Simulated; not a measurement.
# PdHgCl6Sr2, r2SCAN: a self-consistent calculation at fixed positions

Program: an electronic-structure code (development build), plane waves with its own PAW datasets. The cell is a known structure type with other elements put in, at an estimated volume. It was generated, and needn't be a real material.

## Input

Lengths are in Å, energies in eV and positions fractional. Keys for the starting density, mixing and convergence are left out.

```yaml
crystal:
  lattice:
    - [0.0, 7.27205, 0.0]
    - [7.27205, 0.0, 0.0]
    - [3.636025, 3.636025, -5.319986]
  atoms:
    - { symbol: Pd, position: [0.0, 0.0, 0.0] }
    - { symbol: Hg, position: [0.5, 0.5, 0.0] }
    - { symbol: Cl, position: [0.288, 0.288, 0.424] }
    - { symbol: Cl, position: [0.712, 0.712, 0.576] }
    - { symbol: Sr, position: [0.75, 0.25, 0.5] }
    - { symbol: Sr, position: [0.25, 0.75, 0.5] }
    - { symbol: Cl, position: [0.218, 0.218, 0.0] }
    - { symbol: Cl, position: [0.218, 0.782, 0.0] }
    - { symbol: Cl, position: [0.782, 0.782, 0.0] }
    - { symbol: Cl, position: [0.782, 0.218, 0.0] }
kpoints:
  mp_grid: { grid: [3, 3, 4], shift: [0.0, 0.0, 0.0] }
magnetization:
  spin_polarized: false
scf:
  occupations: { method: fermi_dirac }
  lower_state_search: "off"
hamiltonian:
  pseudopotentials: { kind: paw }
  xc: r2scan
basis:
  ecutwfc: 500
```

## Result

- Free energy: -34436.8196 eV per cell, -3443.6820 eV per atom (its zero depends on the PAW datasets)
- Energy extrapolated to zero smearing: -34436.7710 eV per cell
- Valence electrons: 100
- k-points at the start of the run: 14
- Spin: not polarised

Electrons near each atom are the smooth valence density's integral over a sphere (radii in Å: Pd 1.40, Hg 1.40, Cl 1.28, Sr 1.40). The spheres may overlap, only waves up to 11 Å⁻¹ are summed, and the values aren't ionic charges.

| Atom | Electrons |
|---|---|
| Pd 1 | 17.80 |
| Hg 2 | 18.80 |
| Cl 3 | 6.31 |
| Cl 4 | 6.31 |
| Sr 5 | 7.80 |
| Sr 6 | 7.80 |
| Cl 7 | 6.33 |
| Cl 8 | 6.33 |
| Cl 9 | 6.33 |
| Cl 10 | 6.33 |

Long-wave Fourier components of the smooth valence density, as its integral over the cell times exp(-iG·r), in electrons:

| h k l | d, Å | Re | Im |
|---|---|---|---|
| 0 1 0 | 6.004 | 0.47 | 0.00 |
| 0 1 1 | 6.004 | 0.47 | 0.00 |
| 1 0 0 | 6.004 | 0.47 | 0.00 |
| 1 0 1 | 6.004 | 0.47 | 0.00 |
| 0 0 1 | 5.320 | 31.1 | 0.00 |
| 1 1 1 | 5.142 | 30.3 | 0.00 |
| 1 -1 0 | 5.142 | 30.3 | 0.00 |
| 1 1 0 | 3.697 | 31.7 | 0.00 |
| 1 1 2 | 3.697 | 31.7 | 0.00 |
| 1 -1 1 | 3.697 | 31.7 | 0.00 |
| 1 -1 -1 | 3.697 | 31.7 | 0.00 |
| 0 2 1 | 3.636 | 31.0 | 0.00 |
| 2 0 1 | 3.636 | 31.0 | 0.00 |
| 0 1 2 | 3.188 | 7.06 | 0.00 |

This state isn't known to be the ground state.
